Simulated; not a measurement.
# B, PBE: a self-consistent calculation at fixed positions

Program: an electronic-structure code (development build), plane waves with its own PAW datasets. The system is an isolated atom, molecule or cluster in a periodic box.

## Input

Lengths are in Å, energies in eV and positions fractional. Keys for the starting density, mixing and convergence are left out.

```yaml
crystal:
  lattice:
    - [6.821506, 0.0, 0.0]
    - [0.0, 6.954902, 0.0]
    - [0.0, 0.0, 8.520797]
  atoms:
    - { symbol: B, position: [0.841827, 0.447307, 0.852232] }
kpoints:
  mp_grid: { grid: [1, 1, 1], shift: [0.0, 0.0, 0.0] }
magnetization:
  spin_polarized: false
scf:
  occupations: { method: fermi_dirac }
  lower_state_search: "off"
hamiltonian:
  pseudopotentials: { kind: paw }
  xc: pbe
basis:
  ecutwfc: 420
```

## Result

- Free energy: -149.4697 eV per cell, -149.4697 eV per atom (its zero depends on the PAW datasets)
- Energy extrapolated to zero smearing: -149.3349 eV per cell
- Valence electrons: 3
- k-points at the start of the run: 1
- Spin: not polarised

Electrons near each atom are the smooth valence density's integral over a sphere (radii in Å: B 1.15). The spheres may overlap, only waves up to 11 Å⁻¹ are summed, and the values aren't ionic charges.

| Atom | Electrons |
|---|---|
| B 1 | 1.88 |

Long-wave Fourier components of the smooth valence density, as its integral over the cell times exp(-iG·r), in electrons:

| h k l | d, Å | Re | Im |
|---|---|---|---|
| 0 0 1 | 8.521 | 1.57 | 2.10 |
| 0 1 0 | 6.955 | -2.34 | -0.80 |
| 1 0 0 | 6.822 | 1.34 | 2.06 |
| 0 1 1 | 5.388 | -0.67 | -2.07 |
| 0 1 -1 | 5.388 | -1.80 | 1.22 |
| 1 0 1 | 5.325 | -0.74 | 2.03 |
| 1 0 -1 | 5.325 | 2.16 | 0.14 |
| 1 1 0 | 4.870 | -0.50 | -1.99 |
| 1 -1 0 | 4.870 | -1.61 | -1.26 |
| 0 0 2 | 4.260 | -0.51 | 1.72 |
| 1 1 1 | 4.228 | 1.14 | -1.41 |
| 1 1 -1 | 4.228 | -1.67 | -0.70 |
| 1 -1 1 | 4.228 | 0.04 | -1.81 |
| 1 -1 -1 | 4.228 | -1.75 | 0.48 |

This state isn't known to be the ground state.
